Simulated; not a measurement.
# As2Cs2H4O8, PBE: a self-consistent calculation at fixed positions

Program: an electronic-structure code (development build), plane waves with its own PAW datasets. The cell matches entry 1530078 of the Crystallography Open Database, at 1.040 times its volume per atom.

## Input

Lengths are in Å, energies in eV and positions fractional. Keys for the starting density, mixing and convergence are left out.

```yaml
crystal:
  lattice:
    - [0.0, 5.625034, 3.987122]
    - [0.0, -5.625034, 3.987122]
    - [5.834269, 0.0, -3.987122]
  atoms:
    - { symbol: As, position: [0.0, 0.0, 0.0] }
    - { symbol: As, position: [0.75, 0.25, 0.5] }
    - { symbol: Cs, position: [0.4877, 0.4877, 0.0] }
    - { symbol: Cs, position: [0.2377, 0.7377, 0.5] }
    - { symbol: H, position: [0.0057, 0.6463, 0.9194] }
    - { symbol: H, position: [0.7269, 0.0863, 0.0806] }
    - { symbol: H, position: [0.8363, 0.9769, 0.5806] }
    - { symbol: H, position: [0.3963, 0.2557, 0.4194] }
    - { symbol: O, position: [0.2167, 0.2729, 0.2388] }
    - { symbol: O, position: [0.0341, 0.9779, 0.7612] }
    - { symbol: O, position: [0.7279, 0.2841, 0.2612] }
    - { symbol: O, position: [0.0229, 0.4667, 0.7388] }
    - { symbol: O, position: [0.0244, 0.7852, 0.0554] }
    - { symbol: O, position: [0.7298, 0.969, 0.9446] }
    - { symbol: O, position: [0.719, 0.9798, 0.4446] }
    - { symbol: O, position: [0.5352, 0.2744, 0.5554] }
kpoints:
  mp_grid: { grid: [3, 3, 3], shift: [0.5, 0.5, 0.5] }
magnetization:
  spin_polarized: false
scf:
  occupations: { method: fermi_dirac }
  lower_state_search: "off"
hamiltonian:
  pseudopotentials: { kind: paw }
  xc: pbe
basis:
  ecutwfc: 420
```

## Result

- Free energy: -25658.5188 eV per cell, -1603.6574 eV per atom (its zero depends on the PAW datasets)
- Energy extrapolated to zero smearing: -25658.5188 eV per cell
- Valence electrons: 100
- k-points at the start of the run: 8
- Spin: not polarised

Electrons near each atom are the smooth valence density's integral over a sphere (radii in Å: As 1.40, Cs 1.40, H 0.66, O 0.95). The spheres may overlap, only waves up to 11 Å⁻¹ are summed, and the values aren't ionic charges.

| Atom | Electrons |
|---|---|
| As 1 | 16.40 |
| As 2 | 16.40 |
| Cs 3 | 6.69 |
| Cs 4 | 6.69 |
| H 5 | 0.89 |
| H 6 | 0.89 |
| H 7 | 0.89 |
| H 8 | 0.89 |
| O 9 | 5.70 |
| O 10 | 5.70 |
| O 11 | 5.70 |
| O 12 | 5.70 |
| O 13 | 5.91 |
| O 14 | 5.91 |
| O 15 | 5.91 |
| O 16 | 5.91 |

Long-wave Fourier components of the smooth valence density, as its integral over the cell times exp(-iG·r), in electrons:

| h k l | d, Å | Re | Im |
|---|---|---|---|
| 0 1 0 | 5.682 | 16.4 | -17.3 |
| 0 1 -1 | 5.682 | 17.3 | 16.4 |
| 1 0 0 | 5.682 | 17.3 | 16.4 |
| 1 0 -1 | 5.682 | 16.4 | -17.3 |
| 1 -1 1 | 4.049 | 33.8 | 0.00 |
| 1 -1 -1 | 4.049 | 33.8 | 0.00 |
| 0 1 1 | 3.338 | 2.30 | 17.3 |
| 0 1 -2 | 3.338 | 17.3 | -2.30 |
| 1 0 1 | 3.338 | 17.3 | -2.30 |
| 1 0 -2 | 3.338 | 2.30 | 17.3 |
| 1 1 0 | 3.292 | 27.8 | 19.4 |
| 1 1 -2 | 3.292 | 27.8 | 19.4 |
| 1 -2 0 | 3.259 | 17.3 | -1.27 |
| 1 -2 1 | 3.259 | 1.27 | 17.3 |

This state isn't known to be the ground state.
